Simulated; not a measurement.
# Se4HgIn2, r2SCAN: a self-consistent calculation at fixed positions

Program: an electronic-structure code (development build), plane waves with its own PAW datasets. The cell is disordered. It was generated, and needn't be a real material.

## Input

Lengths are in Å, energies in eV and positions fractional. Keys for the starting density, mixing and convergence are left out.

```yaml
crystal:
  lattice:
    - [5.439884, 0.158114, 1.071527]
    - [-1.10683, 5.675108, -0.082743]
    - [-0.535905, -0.686481, 6.469798]
  atoms:
    - { symbol: Se, position: [0.57318, 0.588541, 0.676747] }
    - { symbol: Se, position: [0.27119, 0.628195, 0.339268] }
    - { symbol: Se, position: [0.778574, 0.593188, 0.228697] }
    - { symbol: Se, position: [0.41787, 0.095319, 0.553439] }
    - { symbol: Hg, position: [0.563692, 0.981238, 0.029934] }
    - { symbol: In, position: [0.074747, 0.755775, 0.827515] }
    - { symbol: In, position: [0.949959, 0.1373, 0.358942] }
kpoints:
  mp_grid: { grid: [4, 3, 3], shift: [0.0, 0.0, 0.5] }
magnetization:
  spin_polarized: false
scf:
  occupations: { method: fermi_dirac }
  lower_state_search: "off"
hamiltonian:
  pseudopotentials: { kind: paw }
  xc: r2scan
basis:
  ecutwfc: 500
```

## Result

- Free energy: -46962.8408 eV per cell, -6708.9773 eV per atom (its zero depends on the PAW datasets)
- Energy extrapolated to zero smearing: -46962.7689 eV per cell
- Valence electrons: 110
- k-points at the start of the run: 19
- Spin: not polarised

Electrons near each atom are the smooth valence density's integral over a sphere (radii in Å: Se 1.40, Hg 1.40, In 1.40). The spheres may overlap, only waves up to 11 Å⁻¹ are summed, and the values aren't ionic charges.

| Atom | Electrons |
|---|---|
| Se 1 | 14.74 |
| Se 2 | 14.75 |
| Se 3 | 14.76 |
| Se 4 | 14.74 |
| Hg 5 | 18.53 |
| In 6 | 11.24 |
| In 7 | 11.24 |

Long-wave Fourier components of the smooth valence density, as the integral over the cell of the density times exp(-iG·r), in electrons:

| h k l | d, Å | Re | Im |
|---|---|---|---|
| 0 0 1 | 6.466 | -10.2 | -11.0 |
| 0 1 0 | 5.685 | 2.69 | 22.1 |
| 1 0 0 | 5.449 | -20.3 | 4.36 |
| 0 1 -1 | 4.463 | 12.3 | 6.35 |
| 1 0 1 | 4.372 | 7.14 | 2.34 |
| 1 -1 0 | 4.274 | -9.74 | -4.36 |
| 0 1 1 | 4.099 | 7.04 | 15.0 |
| 1 0 -1 | 3.988 | -4.63 | 25.4 |
| 1 -1 1 | 3.815 | 2.35 | 8.75 |
| 1 1 0 | 3.663 | -6.60 | -3.69 |
| 1 -1 -1 | 3.360 | -24.5 | -5.51 |
| 0 0 2 | 3.233 | -7.61 | 0.73 |
| 1 1 1 | 3.197 | -15.4 | 10.4 |
| 1 1 -1 | 3.177 | -9.99 | 6.02 |

This state isn't known to be the ground state.
